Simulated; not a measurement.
# Na2TeC2, ωPBEh: a self-consistent calculation at fixed positions

Program: an electronic-structure code (development build), plane waves with its own PAW datasets. The cell is strained, with displaced atoms. It was generated, and needn't be a real material.

## Input

Lengths are in Å, energies in eV and positions fractional. Keys for the starting density, mixing and convergence are left out.

```yaml
crystal:
  lattice:
    - [-3.054159, 3.030038, 2.943543]
    - [3.019258, -2.989539, 2.86816]
    - [2.980563, 2.915943, -2.903054]
  atoms:
    - { symbol: Na, position: [0.738403, 0.241116, 0.497613] }
    - { symbol: Na, position: [0.23616, 0.747775, 0.498825] }
    - { symbol: Te, position: [0.502516, 0.501724, 0.987615] }
    - { symbol: C, position: [0.903819, 0.912836, 0.015563] }
    - { symbol: C, position: [0.095738, 0.082368, 0.983589] }
kpoints:
  mp_grid: { grid: [3, 3, 3], shift: [0, 0, 0] }
magnetization:
  spin_polarized: false
scf:
  occupations: { method: fermi_dirac }
hamiltonian:
  pseudopotentials: { kind: paw }
  xc: wpbeh
basis:
  ecutwfc: 420
```

## Result

The hybrid ran on the mesh above. Its free energy and density were then corrected to a 4×4×4 mesh, by adding the change that a PBE run showed between the two meshes.

- Free energy: -10455.2039 eV per cell, -2091.0408 eV per atom (its zero depends on the PAW datasets)
- Valence electrons: 42
- k-points at the start of the run: 14
- Spin: not polarised

Electrons near each atom are the smooth valence density's integral over a sphere (radii in Å: Na 1.40, Te 1.40, C 1.06). The spheres may overlap, only waves up to 11 Å⁻¹ are summed, and the values aren't ionic charges.

| Atom | Electrons |
|---|---|
| Na 1 | 8.17 |
| Na 2 | 8.17 |
| Te 3 | 14.14 |
| C 4 | 4.49 |
| C 5 | 4.47 |

Long-wave Fourier components of the smooth valence density, as its integral over the cell times exp(-iG·r), in electrons:

| h k l | d, Å | Re | Im |
|---|---|---|---|
| 1 -1 0 | 4.275 | 3.48 | -0.83 |
| 1 0 -1 | 4.198 | -7.28 | 1.08 |
| 1 0 0 | 4.184 | -6.66 | 0.19 |
| 0 0 1 | 4.171 | 3.23 | 0.77 |
| 0 1 0 | 4.150 | -6.19 | 0.20 |
| 0 1 -1 | 4.127 | -7.03 | 1.08 |
| 1 -1 -1 | 2.999 | 27.1 | -0.39 |
| 1 -1 1 | 2.972 | 27.0 | 1.35 |
| 1 1 -1 | 2.905 | -2.11 | -2.32 |
| 2 -1 -1 | 2.468 | -4.46 | 0.75 |
| 2 -1 0 | 2.457 | -5.13 | 0.08 |
| 1 -2 0 | 2.436 | -4.86 | -0.15 |
| 1 -2 1 | 2.425 | -3.85 | -0.68 |
| 2 0 -1 | 2.423 | 20.6 | 0.96 |

This state isn't known to be the ground state.
